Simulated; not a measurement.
# Ba2IO6Re, PBEsol: a self-consistent calculation at fixed positions

Program: an electronic-structure code (development build), plane waves with its own PAW datasets. The cell is a known structure type with other elements put in, at an estimated volume. It was generated, and needn't be a real material.

## Input

Lengths are in Å, energies in eV and positions fractional. Keys for the starting density, mixing and convergence are left out.

```yaml
crystal:
  lattice:
    - [0.0, 4.293674, 4.293674]
    - [4.293674, 0.0, 4.293674]
    - [4.293674, 4.293674, 0.0]
  atoms:
    - { symbol: Ba, position: [0.25, 0.25, 0.25] }
    - { symbol: Ba, position: [0.75, 0.75, 0.75] }
    - { symbol: I, position: [0.5, 0.5, 0.5] }
    - { symbol: O, position: [0.75, 0.25, 0.25] }
    - { symbol: O, position: [0.25, 0.75, 0.25] }
    - { symbol: O, position: [0.25, 0.75, 0.75] }
    - { symbol: O, position: [0.75, 0.25, 0.75] }
    - { symbol: O, position: [0.25, 0.25, 0.75] }
    - { symbol: O, position: [0.75, 0.75, 0.25] }
    - { symbol: Re, position: [0.0, 0.0, 0.0] }
kpoints:
  mp_grid: { grid: [4, 4, 4], shift: [0.0, 0.0, 0.0] }
magnetization:
  spin_polarized: false
scf:
  occupations: { method: cold, width: 0.2113 }
  lower_state_search: "off"
hamiltonian:
  pseudopotentials: { kind: paw }
  xc: pbesol
basis:
  ecutwfc: 420
```

## Result

- Free energy: -33258.7677 eV per cell, -3325.8768 eV per atom (its zero depends on the PAW datasets)
- Energy extrapolated to zero smearing: -33258.7556 eV per cell
- Valence electrons: 88
- k-points at the start of the run: 8
- Spin: not polarised

Electrons near each atom are the smooth valence density's integral over a sphere (radii in Å: Ba 1.40, I 1.40, O 0.95, Re 1.40). The spheres may overlap, only waves up to 11 Å⁻¹ are summed, and the values aren't ionic charges.

| Atom | Electrons |
|---|---|
| Ba 1 | 7.31 |
| Ba 2 | 7.31 |
| I 3 | 15.12 |
| O 4 | 5.59 |
| O 5 | 5.59 |
| O 6 | 5.59 |
| O 7 | 5.59 |
| O 8 | 5.59 |
| O 9 | 5.59 |
| Re 10 | 13.50 |

Long-wave Fourier components of the smooth valence density, as its integral over the cell times exp(-iG·r), in electrons:

| h k l | d, Å | Re | Im |
|---|---|---|---|
| 1 1 1 | 4.958 | -1.74 | 0.00 |
| 0 0 1 | 4.958 | -1.74 | 0.00 |
| 0 1 0 | 4.958 | -1.74 | 0.00 |
| 1 0 0 | 4.958 | -1.74 | 0.00 |
| 0 1 1 | 4.294 | 22.6 | 0.00 |
| 1 0 1 | 4.294 | 22.6 | 0.00 |
| 1 1 0 | 4.294 | 22.6 | 0.00 |
| 1 1 2 | 3.036 | 16.1 | 0.00 |
| 1 2 1 | 3.036 | 16.1 | 0.00 |
| 1 -1 0 | 3.036 | 16.1 | 0.00 |
| 2 1 1 | 3.036 | 16.1 | 0.00 |
| 0 1 -1 | 3.036 | 16.1 | 0.00 |
| 1 0 -1 | 3.036 | 16.1 | 0.00 |
| 0 1 2 | 2.589 | -1.80 | 0.00 |

This state isn't known to be the ground state.
